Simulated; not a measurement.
# Bi2Ga2Br2, LDA: a self-consistent calculation at fixed positions

Program: an electronic-structure code (development build), plane waves with its own PAW datasets. The cell is a known structure type with other elements put in, at an estimated volume. It was generated, and needn't be a real material.

## Input

Lengths are in Å, energies in eV and positions fractional. Keys for the starting density, mixing and convergence are left out.

```yaml
crystal:
  lattice:
    - [4.135538, 0.0, 0.0]
    - [0.0, 4.135538, 0.0]
    - [0.0, 0.0, 8.555922]
  atoms:
    - { symbol: Bi, position: [0.0, 0.5, 0.153] }
    - { symbol: Bi, position: [0.5, 0.0, 0.847] }
    - { symbol: Ga, position: [0.0, 0.0, 0.0] }
    - { symbol: Ga, position: [0.5, 0.5, 0.0] }
    - { symbol: Br, position: [0.0, 0.5, 0.65] }
    - { symbol: Br, position: [0.5, 0.0, 0.35] }
kpoints:
  mp_grid: { grid: [4, 4, 2], shift: [0.0, 0.0, 0.5] }
magnetization:
  spin_polarized: false
scf:
  occupations: { method: fermi_dirac }
  lower_state_search: "off"
hamiltonian:
  pseudopotentials: { kind: paw }
  xc: lda
basis:
  ecutwfc: 420
```

## Result

- Free energy: -36969.5858 eV per cell, -6161.5976 eV per atom (its zero depends on the PAW datasets)
- Energy extrapolated to zero smearing: -36969.5236 eV per cell
- Valence electrons: 70
- k-points at the start of the run: 6
- Spin: not polarised

Electrons near each atom are the smooth valence density's integral over a sphere (radii in Å: Bi 1.40, Ga 1.40, Br 1.40). The spheres may overlap, only waves up to 11 Å⁻¹ are summed, and the values aren't ionic charges.

| Atom | Electrons |
|---|---|
| Bi 1 | 13.23 |
| Bi 2 | 13.23 |
| Ga 3 | 12.74 |
| Ga 4 | 12.74 |
| Br 5 | 5.95 |
| Br 6 | 5.95 |

Long-wave Fourier components of the smooth valence density, as its integral over the cell times exp(-iG·r), in electrons:

| h k l | d, Å | Re | Im |
|---|---|---|---|
| 0 0 1 | 8.556 | 32.6 | 0.00 |
| 0 0 2 | 4.278 | 11.2 | 0.00 |
| 0 1 1 | 3.723 | 0.00 | 9.28 |
| 0 1 -1 | 3.723 | 0.00 | -9.28 |
| 1 0 1 | 3.723 | 0.00 | -9.28 |
| 1 0 -1 | 3.723 | 0.00 | 9.28 |
| 0 1 2 | 2.973 | 0.00 | 20.0 |
| 0 1 -2 | 2.973 | 0.00 | -20.0 |
| 1 0 2 | 2.973 | 0.00 | -20.0 |
| 1 0 -2 | 2.973 | 0.00 | 20.0 |
| 1 1 0 | 2.924 | -2.76 | 0.00 |
| 1 -1 0 | 2.924 | -2.76 | 0.00 |
| 0 0 3 | 2.852 | 8.18 | 0.00 |
| 1 1 1 | 2.767 | 11.9 | 0.00 |

This state isn't known to be the ground state.
